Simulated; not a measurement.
# Li3SmBi2, r2SCAN +U: a self-consistent calculation at fixed positions

Program: an electronic-structure code (development build), plane waves with its own PAW datasets. The cell is strained, with displaced atoms. It was generated, and needn't be a real material.

## Input

Lengths are in Å, energies in eV and positions fractional. Keys for the starting density, mixing and convergence are left out.

```yaml
crystal:
  lattice:
    - [2.392725, 4.074212, 0.086053]
    - [-2.393088, 4.074422, 0.083495]
    - [0.00406, 0.155329, 7.446989]
  atoms:
    - { symbol: Li, position: [0.32463, 0.350764, 0.630418] }
    - { symbol: Li, position: [0.622155, 0.61856, 0.319245] }
    - { symbol: Li, position: [0.928412, 0.088994, 0.510597] }
    - { symbol: Sm, position: [0.921983, 0.070761, 0.005884] }
    - { symbol: Bi, position: [0.328868, 0.36279, 0.279589] }
    - { symbol: Bi, position: [0.666542, 0.713194, 0.759892] }
kpoints:
  mp_grid: { grid: [4, 4, 3], shift: [0.0, 0.0, 0.0] }
magnetization:
  spin_polarized: true
scf:
  occupations: { method: fermi_dirac }
hamiltonian:
  pseudopotentials: { kind: paw }
  xc: r2scan
  hubbard: { projectors: atomic, sites: [{ species: Sm, l: f, u_eff: 7.27 }] }
basis:
  ecutwfc: 500
```

## Result

- Free energy: -33698.7632 eV per cell, -5616.4605 eV per atom (its zero depends on the PAW datasets)
- Energy extrapolated to zero smearing: -33698.7169 eV per cell
- Valence electrons: 55
- k-points at the start of the run: 26
- Spin: collinear
- Total spin moment of the cell: about 5.9 μB

Electrons near each atom are the smooth valence density's integral over a sphere (radii in Å: Li 1.40, Sm 1.40, Bi 1.40). The spheres may overlap, only waves up to 11 Å⁻¹ are summed, and the values aren't ionic charges. The spin moments are the program's own, from other spheres that don't overlap.

| Atom | Electrons | Spin moment, μB |
|---|---|---|
| Li 1 | 2.78 | -0.01 |
| Li 2 | 2.96 | -0.01 |
| Li 3 | 2.51 | -0.01 |
| Sm 4 | 13.83 | 5.92 |
| Bi 5 | 13.10 | -0.01 |
| Bi 6 | 13.00 | -0.03 |

Eigenvalues of the Hubbard occupation matrices (spin up; spin down):

- Sm 4 4f: 0.00 0.98 0.98 0.98 1.00 1.00 1.00; 0.00 0.00 0.00 0.00 0.00 0.00 0.00

Long-wave Fourier components of the smooth valence density, as its integral over the cell times exp(-iG·r), in electrons:

| h k l | d, Å | Re | Im |
|---|---|---|---|
| 0 0 1 | 7.442 | 6.89 | -0.61 |
| 0 1 0 | 4.126 | -0.23 | -4.05 |
| 1 0 0 | 4.126 | -1.02 | 5.62 |
| 1 1 0 | 4.072 | 1.08 | 2.66 |
| 0 0 2 | 3.721 | -7.74 | 3.23 |
| 1 0 1 | 3.643 | -4.70 | 6.86 |
| 0 1 1 | 3.640 | -3.97 | 3.30 |
| 1 1 1 | 3.636 | 21.3 | -6.40 |
| 0 1 -1 | 3.578 | 23.9 | -5.03 |
| 1 0 -1 | 3.575 | 22.6 | 6.47 |
| 1 1 -1 | 3.511 | -2.91 | 2.79 |
| 1 1 2 | 2.806 | 18.8 | -1.73 |
| 1 0 2 | 2.794 | 15.9 | 1.07 |
| 0 1 2 | 2.792 | 14.2 | -9.63 |

This state isn't known to be the ground state. An open f shell has many self-consistent states, and a run often ends in a higher one.
